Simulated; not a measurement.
# P6Zn6Sc2, r2SCAN: a self-consistent calculation at fixed positions

Program: an electronic-structure code (development build), plane waves with its own PAW datasets. The cell is a known structure type with other elements put in, at an estimated volume, with no exact symmetry. It was generated, and needn't be a real material.

## Input

Lengths are in Å, energies in eV and positions fractional. Keys for the starting density, mixing and convergence are left out.

```yaml
crystal:
  lattice:
    - [1.96644554, 3.40505262, 0.0072624]
    - [-1.96339378, 3.40329051, 0.00249806]
    - [0.02352752, 0.0278293, 19.42555488]
  atoms:
    - { symbol: P, position: [0.33863, 0.337853, 0.584126] }
    - { symbol: P, position: [0.639721, 0.623437, 0.087222] }
    - { symbol: P, position: [0.349298, 0.29369, 0.914659] }
    - { symbol: P, position: [0.660276, 0.668949, 0.417761] }
    - { symbol: Zn, position: [0.327678, 0.352313, 0.13602] }
    - { symbol: Zn, position: [0.626084, 0.688615, 0.625204] }
    - { symbol: Zn, position: [0.316796, 0.340584, 0.359322] }
    - { symbol: Zn, position: [0.720583, 0.594661, 0.868381] }
    - { symbol: Zn, position: [0.346743, 0.336345, 0.749779] }
    - { symbol: Zn, position: [0.659205, 0.663306, 0.255347] }
    - { symbol: P, position: [0.359081, 0.294491, 0.250035] }
    - { symbol: P, position: [0.638606, 0.695898, 0.750269] }
    - { symbol: Sc, position: [0.909176, 0.00625, 0.988525] }
    - { symbol: Sc, position: [0.00578, 0.964202, 0.499137] }
kpoints:
  mp_grid: { grid: [5, 5, 1], shift: [0.0, 0.0, 0.5] }
magnetization:
  spin_polarized: false
scf:
  occupations: { method: fermi_dirac }
  lower_state_search: "off"
hamiltonian:
  pseudopotentials: { kind: paw }
  xc: r2scan
basis:
  ecutwfc: 500
```

## Result

- Free energy: -28797.8771 eV per cell, -2056.9912 eV per atom (its zero depends on the PAW datasets)
- Energy extrapolated to zero smearing: -28797.8637 eV per cell
- Valence electrons: 124
- k-points at the start of the run: 13
- Spin: not polarised

Electrons near each atom are the smooth valence density's integral over a sphere (radii in Å: P 1.39, Zn 1.40, Sc 1.40). The spheres may overlap, only waves up to 11 Å⁻¹ are summed, and the values aren't ionic charges.

| Atom | Electrons |
|---|---|
| P 1 | 4.69 |
| P 2 | 4.60 |
| P 3 | 4.78 |
| P 4 | 4.61 |
| Zn 5 | 11.51 |
| Zn 6 | 11.41 |
| Zn 7 | 11.44 |
| Zn 8 | 11.45 |
| Zn 9 | 11.58 |
| Zn 10 | 11.59 |
| P 11 | 5.17 |
| P 12 | 4.93 |
| Sc 13 | 9.43 |
| Sc 14 | 9.37 |

Long-wave Fourier components of the smooth valence density, as its integral over the cell times exp(-iG·r), in electrons:

| h k l | d, Å | Re | Im |
|---|---|---|---|
| 0 0 1 | 19.425 | -0.61 | -0.27 |
| 0 0 2 | 9.713 | -7.71 | 2.03 |
| 0 0 3 | 6.475 | 0.05 | 4.98 |
| 0 0 4 | 4.856 | -2.91 | -1.38 |
| 0 0 5 | 3.885 | -2.19 | 5.58 |
| 1 0 0 | 3.405 | -21.5 | 2.64 |
| 1 1 0 | 3.404 | -17.1 | 3.56 |
| 0 1 0 | 3.402 | -22.8 | -0.81 |
| 1 0 1 | 3.356 | -6.73 | 5.52 |
| 1 1 1 | 3.355 | 7.46 | 4.55 |
| 1 0 -1 | 3.352 | 9.98 | 4.59 |
| 0 1 -1 | 3.352 | 3.19 | -5.80 |
| 1 1 -1 | 3.351 | -6.52 | 1.04 |
| 0 1 1 | 3.351 | -8.56 | -4.28 |

This state isn't known to be the ground state.
